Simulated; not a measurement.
# Zn8Cl4N4, a composed functional: a self-consistent calculation at fixed positions

Program: an electronic-structure code (development build), plane waves with its own PAW datasets. The cell is disordered. It was generated, and needn't be a real material.

## Input

Lengths are in Å, energies in eV and positions fractional. Keys for the starting density, mixing and convergence are left out.

```yaml
crystal:
  lattice:
    - [6.738175, 0.602351, -0.25735]
    - [0.366431, 6.415706, 0.706723]
    - [0.526157, 0.462698, 6.364723]
  atoms:
    - { symbol: Zn, position: [0.250649, 0.885074, 0.445583] }
    - { symbol: Zn, position: [0.52381, 0.090534, 0.702888] }
    - { symbol: Zn, position: [0.525283, 0.129555, 0.202139] }
    - { symbol: Zn, position: [0.426171, 0.472512, 0.414925] }
    - { symbol: Zn, position: [0.220166, 0.554795, 0.80054] }
    - { symbol: Zn, position: [0.411776, 0.786345, 0.043929] }
    - { symbol: Zn, position: [0.062044, 0.046165, 0.793852] }
    - { symbol: Zn, position: [0.111928, 0.244274, 0.141514] }
    - { symbol: Cl, position: [0.583013, 0.669844, 0.688059] }
    - { symbol: Cl, position: [0.846772, 0.866895, 0.121133] }
    - { symbol: Cl, position: [0.035469, 0.40769, 0.509376] }
    - { symbol: Cl, position: [0.84291, 0.118879, 0.441129] }
    - { symbol: "N", position: [0.123289, 0.614206, 0.193851] }
    - { symbol: "N", position: [0.875901, 0.752181, 0.485598] }
    - { symbol: "N", position: [0.768322, 0.33334, 0.748379] }
    - { symbol: "N", position: [0.883788, 0.55758, 0.980051] }
kpoints:
  mp_grid: { grid: [3, 3, 3], shift: [0.0, 0.5, 0.0] }
magnetization:
  spin_polarized: false
scf:
  occupations: { method: fermi_dirac, width: 0.1104 }
  lower_state_search: "off"
hamiltonian:
  pseudopotentials: { kind: paw }
  xc: { exchange: r2scan, correlation: pbesol }
total_charge: 1
basis:
  ecutwfc: 500
```

## Result

- Free energy: -32518.6921 eV per cell, -2032.4183 eV per atom (its zero depends on the PAW datasets)
- Energy extrapolated to zero smearing: -32518.5083 eV per cell
- Valence electrons: 143
- k-points at the start of the run: 14
- Spin: not polarised

Electrons near each atom are the smooth valence density's integral over a sphere (radii in Å: Zn 1.40, Cl 1.28, N 1.02). The spheres may overlap, only waves up to 11 Å⁻¹ are summed, and the values aren't ionic charges.

| Atom | Electrons |
|---|---|
| Zn 1 | 10.90 |
| Zn 2 | 10.86 |
| Zn 3 | 10.86 |
| Zn 4 | 10.91 |
| Zn 5 | 10.83 |
| Zn 6 | 10.88 |
| Zn 7 | 10.88 |
| Zn 8 | 10.87 |
| Cl 9 | 6.11 |
| Cl 10 | 6.10 |
| Cl 11 | 6.16 |
| Cl 12 | 6.22 |
| N 13 | 4.35 |
| N 14 | 4.23 |
| N 15 | 4.28 |
| N 16 | 4.22 |

Long-wave Fourier components of the smooth valence density, as its integral over the cell times exp(-iG·r), in electrons:

| h k l | d, Å | Re | Im |
|---|---|---|---|
| 1 0 0 | 6.701 | -2.23 | -20.8 |
| 0 1 0 | 6.296 | 7.57 | -0.60 |
| 0 0 1 | 6.291 | -3.73 | 0.24 |
| 1 1 0 | 4.929 | 3.00 | 1.95 |
| 0 1 1 | 4.914 | 0.03 | 0.94 |
| 1 0 1 | 4.645 | 0.94 | 0.68 |
| 1 0 -1 | 4.530 | 8.73 | -4.46 |
| 1 -1 0 | 4.310 | -11.4 | 10.7 |
| 1 1 1 | 4.220 | -6.99 | -0.31 |
| 0 1 -1 | 4.097 | 4.14 | 5.24 |
| 1 -1 -1 | 3.747 | -2.45 | 10.4 |
| 1 1 -1 | 3.611 | -15.9 | -13.3 |
| 1 -1 1 | 3.390 | -3.97 | 6.38 |
| 2 0 0 | 3.350 | 16.2 | -1.75 |

This state isn't known to be the ground state.
